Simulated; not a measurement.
# Ag2F6Rb2, r2SCAN: a self-consistent calculation at fixed positions

Program: an electronic-structure code (development build), plane waves with its own PAW datasets. The cell is a slab in vacuum. It was generated, and needn't be a real material.

## Input

Lengths are in Å, energies in eV and positions fractional. Keys for the starting density, mixing and convergence are left out.

```yaml
crystal:
  lattice:
    - [6.177582, 0.0, 0.0]
    - [-2.755648, 5.480009, 0.0]
    - [0.0, 0.0, 12.07498]
  atoms:
    - { symbol: Ag, position: [0.973391, 0.05545, 0.060155] }
    - { symbol: Ag, position: [0.24535, 0.693175, 0.256837] }
    - { symbol: F, position: [0.117033, 0.907891, 0.162405] }
    - { symbol: F, position: [0.411082, 0.524756, 0.342771] }
    - { symbol: Rb, position: [0.928066, 0.043097, 0.359853] }
    - { symbol: Rb, position: [0.623662, 0.386072, 0.147296] }
    - { symbol: F, position: [0.089791, 0.330237, 0.128331] }
    - { symbol: F, position: [0.963523, 0.586139, 0.355719] }
    - { symbol: F, position: [0.450677, 0.07118, 0.35534] }
    - { symbol: F, position: [0.571216, 0.85522, 0.159998] }
kpoints:
  mp_grid: { grid: [3, 4, 1], shift: [0.0, 0.5, 0.0] }
magnetization:
  spin_polarized: false
scf:
  occupations: { method: methfessel_paxton, width: 0.0535 }
  lower_state_search: "off"
hamiltonian:
  pseudopotentials: { kind: paw }
  xc: r2scan
basis:
  ecutwfc: 500
```

## Result

- Free energy: -26620.2915 eV per cell, -2662.0291 eV per atom (its zero depends on the PAW datasets)
- Energy extrapolated to zero smearing: -26620.2922 eV per cell
- Valence electrons: 98
- k-points at the start of the run: 6
- Spin: not polarised

Electrons near each atom are the smooth valence density's integral over a sphere (radii in Å: Ag 1.40, F 0.96, Rb 1.40). The spheres may overlap, only waves up to 11 Å⁻¹ are summed, and the values aren't ionic charges.

| Atom | Electrons |
|---|---|
| Ag 1 | 18.72 |
| Ag 2 | 18.04 |
| F 3 | 6.73 |
| F 4 | 6.63 |
| Rb 5 | 7.44 |
| Rb 6 | 7.44 |
| F 7 | 6.88 |
| F 8 | 6.67 |
| F 9 | 6.63 |
| F 10 | 6.66 |

Long-wave Fourier components of the smooth valence density, as the integral over the cell of the density times exp(-iG·r), in electrons:

| h k l | d, Å | Re | Im |
|---|---|---|---|
| 0 0 1 | 12.075 | 15.5 | -72.1 |
| 0 0 2 | 6.037 | -19.8 | -9.42 |
| 1 0 0 | 5.519 | 16.8 | -15.2 |
| 0 1 0 | 5.480 | 11.4 | 8.00 |
| 1 -1 0 | 5.240 | 0.29 | 12.8 |
| 1 0 1 | 5.020 | -1.78 | -2.47 |
| 1 0 -1 | 5.020 | 30.7 | 8.68 |
| 0 1 1 | 4.990 | 26.2 | -8.97 |
| 0 1 -1 | 4.990 | 0.90 | -5.72 |
| 1 -1 1 | 4.807 | 21.5 | 17.1 |
| 1 -1 -1 | 4.807 | 6.96 | 0.04 |
| 1 0 2 | 4.074 | 15.8 | 6.92 |
| 1 0 -2 | 4.074 | 9.25 | 27.3 |
| 0 1 2 | 4.058 | 7.92 | -31.0 |

This state isn't known to be the ground state.
